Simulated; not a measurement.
# Mg12Pd4, LDA: a self-consistent calculation at fixed positions

Program: an electronic-structure code (development build), plane waves with its own PAW datasets. The cell is a slab in vacuum. It was generated, and needn't be a real material.

## Input

Lengths are in Å, energies in eV and positions fractional. Keys for the starting density, mixing and convergence are left out.

```yaml
crystal:
  lattice:
    - [8.416711, 0.0, 0.0]
    - [-0.017142, 4.429593, 0.0]
    - [0.0, 0.0, 15.334193]
  atoms:
    - { symbol: Mg, position: [0.56717, 0.715265, 0.043354] }
    - { symbol: Mg, position: [0.611818, 0.188431, 0.304216] }
    - { symbol: Mg, position: [0.059798, 0.702826, 0.231051] }
    - { symbol: Mg, position: [0.074589, 0.205834, 0.473668] }
    - { symbol: Mg, position: [0.909631, 0.764114, 0.04958] }
    - { symbol: Mg, position: [0.934126, 0.290064, 0.314856] }
    - { symbol: Mg, position: [0.422401, 0.796321, 0.196977] }
    - { symbol: Mg, position: [0.418873, 0.271533, 0.490269] }
    - { symbol: Mg, position: [0.247726, 0.234113, 0.144921] }
    - { symbol: Mg, position: [0.262731, 0.716238, 0.406127] }
    - { symbol: Mg, position: [0.753457, 0.20462, 0.135874] }
    - { symbol: Mg, position: [0.742678, 0.760266, 0.387648] }
    - { symbol: Pd, position: [0.244935, 0.764513, 0.040656] }
    - { symbol: Pd, position: [0.293945, 0.263145, 0.299068] }
    - { symbol: Pd, position: [0.75971, 0.71845, 0.2295] }
    - { symbol: Pd, position: [0.775623, 0.250775, 0.462783] }
kpoints:
  mp_grid: { grid: [2, 4, 1], shift: [0.5, 0.0, 0.0] }
magnetization:
  spin_polarized: true
scf:
  occupations: { method: fermi_dirac }
hamiltonian:
  pseudopotentials: { kind: paw }
  xc: lda
basis:
  ecutwfc: 420
```

## Result

- Free energy: -50195.3489 eV per cell, -3137.2093 eV per atom (its zero depends on the PAW datasets)
- Energy extrapolated to zero smearing: -50195.2386 eV per cell
- Valence electrons: 192
- k-points at the start of the run: 4
- Spin: collinear, with every site's spin moment under 0.01 μB

Electrons near each atom are the smooth valence density's integral over a sphere (radii in Å: Mg 1.40, Pd 1.40). The spheres may overlap, only waves up to 11 Å⁻¹ are summed, and the values aren't ionic charges.

| Atom | Electrons |
|---|---|
| Mg 1 | 8.88 |
| Mg 2 | 9.16 |
| Mg 3 | 9.09 |
| Mg 4 | 8.97 |
| Mg 5 | 8.87 |
| Mg 6 | 9.17 |
| Mg 7 | 9.07 |
| Mg 8 | 8.82 |
| Mg 9 | 9.18 |
| Mg 10 | 9.00 |
| Mg 11 | 9.07 |
| Mg 12 | 9.32 |
| Pd 13 | 17.18 |
| Pd 14 | 17.36 |
| Pd 15 | 17.49 |
| Pd 16 | 17.35 |

Long-wave Fourier components of the smooth valence density, as its integral over the cell times exp(-iG·r), in electrons:

| h k l | d, Å | Re | Im |
|---|---|---|---|
| 0 0 1 | 15.334 | -9.81 | -115 |
| 1 0 0 | 8.417 | 0.26 | 2.49 |
| 0 0 2 | 7.667 | 4.57 | 3.00 |
| 1 0 1 | 7.378 | 1.61 | -12.5 |
| 1 0 -1 | 7.378 | -7.39 | -12.7 |
| 1 0 2 | 5.668 | -3.59 | -2.53 |
| 1 0 -2 | 5.668 | 7.13 | -8.03 |
| 0 0 3 | 5.111 | -2.90 | -19.8 |
| 0 1 0 | 4.430 | 0.23 | 0.19 |
| 1 0 3 | 4.369 | -1.97 | -13.1 |
| 1 0 -3 | 4.369 | 0.38 | -8.47 |
| 0 1 1 | 4.256 | 4.15 | 52.0 |
| 0 1 -1 | 4.256 | 0.99 | 50.1 |
| 2 0 0 | 4.208 | -51.9 | 14.5 |

This state isn't known to be the ground state.
